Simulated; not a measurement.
# Hg2Nd, a composed functional: a self-consistent calculation at fixed positions

Program: an electronic-structure code (development build), plane waves with its own PAW datasets. The cell is a known structure type with other elements put in, at an estimated volume. It was generated, and needn't be a real material.

## Input

Lengths are in Å, energies in eV and positions fractional. Keys for the starting density, mixing and convergence are left out.

```yaml
crystal:
  lattice:
    - [4.931362, 0.0, 0.0]
    - [-2.465681, 4.270686, 0.0]
    - [0.0, 0.0, 3.870854]
  atoms:
    - { symbol: Hg, position: [0.3333, 0.6667, 0.5] }
    - { symbol: Hg, position: [0.6666, 0.3333, 0.5] }
    - { symbol: Nd, position: [0.0, 0.0, 0.0], spin: 3.0 }
kpoints:
  mp_grid: { grid: [3, 3, 3], shift: [0, 0, 0] }
magnetization:
  spin_polarized: true
scf:
  occupations: { method: fermi_dirac }
hamiltonian:
  pseudopotentials: { kind: paw }
  xc:
    exchange: pbe
    correlation: pbe
    exx: [{ coeff: 0.299, omega: 0.67 }, { coeff: 0.059 }]
basis:
  ecutwfc: 420
```

## Result

The hybrid ran on the mesh above. Its free energy and density were then corrected to a 4×4×5 mesh, by adding the change that a PBE run showed between the two meshes.

- Free energy: -34968.6900 eV per cell, -11656.2300 eV per atom (its zero depends on the PAW datasets)
- Valence electrons: 54
- Spin: collinear
- Total spin moment of the cell: about 3.5 μB

Electrons near each atom are the smooth valence density's integral over a sphere (radii in Å: Hg 1.40, Nd 1.40). The spheres may overlap, only waves up to 11 Å⁻¹ are summed, and the values aren't ionic charges. The spin moments are the program's own, from other spheres that don't overlap.

| Atom | Electrons | Spin moment, μB |
|---|---|---|
| Hg 1 | 18.66 | 0.01 |
| Hg 2 | 18.66 | 0.01 |
| Nd 3 | 11.34 | 3.23 |

Long-wave Fourier components of the smooth valence density, as its integral over the cell times exp(-iG·r), in electrons:

| h k l | d, Å | Re | Im |
|---|---|---|---|
| 0 1 0 | 4.271 | -6.54 | 0.00 |
| 1 0 0 | 4.271 | -6.55 | 0.00 |
| 1 -1 0 | 4.271 | -6.55 | 0.00 |
| 0 0 1 | 3.871 | -21.4 | 0.00 |
| 0 1 1 | 2.868 | 18.1 | 0.00 |
| 0 1 -1 | 2.868 | 18.1 | 0.00 |
| 1 0 1 | 2.868 | 18.1 | 0.00 |
| 1 0 -1 | 2.868 | 18.1 | 0.00 |
| 1 -1 1 | 2.868 | 18.1 | 0.00 |
| 1 -1 -1 | 2.868 | 18.1 | 0.00 |
| 1 1 0 | 2.466 | 25.4 | 0.01 |
| 1 -2 0 | 2.466 | 25.4 | 0.01 |
| 2 -1 0 | 2.466 | 25.4 | 0.01 |
| 0 2 0 | 2.135 | -4.79 | 0.00 |

This state isn't known to be the ground state. An open f shell has many self-consistent states, and a run often ends in a higher one.
